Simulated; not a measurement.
# Ge2Ag2Ba, r2SCAN: a self-consistent calculation at fixed positions

Program: an electronic-structure code (development build), plane waves with its own PAW datasets. The cell matches entry 7209360 of the Crystallography Open Database, at 1.015 times its volume per atom.

## Input

Lengths are in Å, energies in eV and positions fractional. Keys for the starting density, mixing and convergence are left out.

```yaml
crystal:
  lattice:
    - [-2.30168929, 2.30168929, 5.37228351]
    - [2.30168929, -2.30168929, 5.37228351]
    - [2.30168929, 2.30168929, -5.37228351]
  atoms:
    - { symbol: Ge, position: [0.38, 0.38, 0.0] }
    - { symbol: Ge, position: [0.62, 0.62, 0.0] }
    - { symbol: Ag, position: [0.75, 0.25, 0.5] }
    - { symbol: Ag, position: [0.25, 0.75, 0.5] }
    - { symbol: Ba, position: [0.0, 0.0, 0.0] }
kpoints:
  mp_grid: { grid: [4, 4, 6], shift: [0.5, 0.5, 0.0] }
magnetization:
  spin_polarized: false
scf:
  occupations: { method: fermi_dirac, width: 0.0681 }
hamiltonian:
  pseudopotentials: { kind: paw }
  xc: r2scan
basis:
  ecutwfc: 500
```

## Result

- Free energy: -29779.9144 eV per cell, -5955.9829 eV per atom (its zero depends on the PAW datasets)
- Energy extrapolated to zero smearing: -29779.8933 eV per cell
- Valence electrons: 76
- k-points at the start of the run: 32
- Spin: not polarised

Electrons near each atom are the smooth valence density's integral over a sphere (radii in Å: Ge 1.40, Ag 1.40, Ba 1.40). The spheres may overlap, only waves up to 11 Å⁻¹ are summed, and the values aren't ionic charges.

| Atom | Electrons |
|---|---|
| Ge 1 | 12.93 |
| Ge 2 | 12.93 |
| Ag 3 | 18.15 |
| Ag 4 | 18.15 |
| Ba 5 | 7.38 |

Long-wave Fourier components of the smooth valence density, as its integral over the cell times exp(-iG·r), in electrons:

| h k l | d, Å | Re | Im |
|---|---|---|---|
| 1 1 -1 | 5.372 | -24.7 | 0.00 |
| 0 1 0 | 4.231 | -11.1 | 0.00 |
| 0 1 -1 | 4.231 | -11.1 | 0.00 |
| 1 0 0 | 4.231 | -11.1 | 0.00 |
| 1 0 -1 | 4.231 | -11.1 | 0.00 |
| 0 0 1 | 3.255 | -2.62 | 0.00 |
| 1 -1 0 | 3.255 | -2.61 | 0.00 |
| 1 2 -2 | 2.827 | 14.9 | 0.00 |
| 1 2 -1 | 2.827 | 14.9 | 0.00 |
| 2 1 -2 | 2.827 | 14.9 | 0.00 |
| 2 1 -1 | 2.827 | 14.9 | 0.00 |
| 0 2 -1 | 2.784 | 27.9 | 0.00 |
| 1 1 0 | 2.784 | 28.0 | 0.00 |
| 1 1 -2 | 2.784 | 28.0 | 0.00 |

This state isn't known to be the ground state.
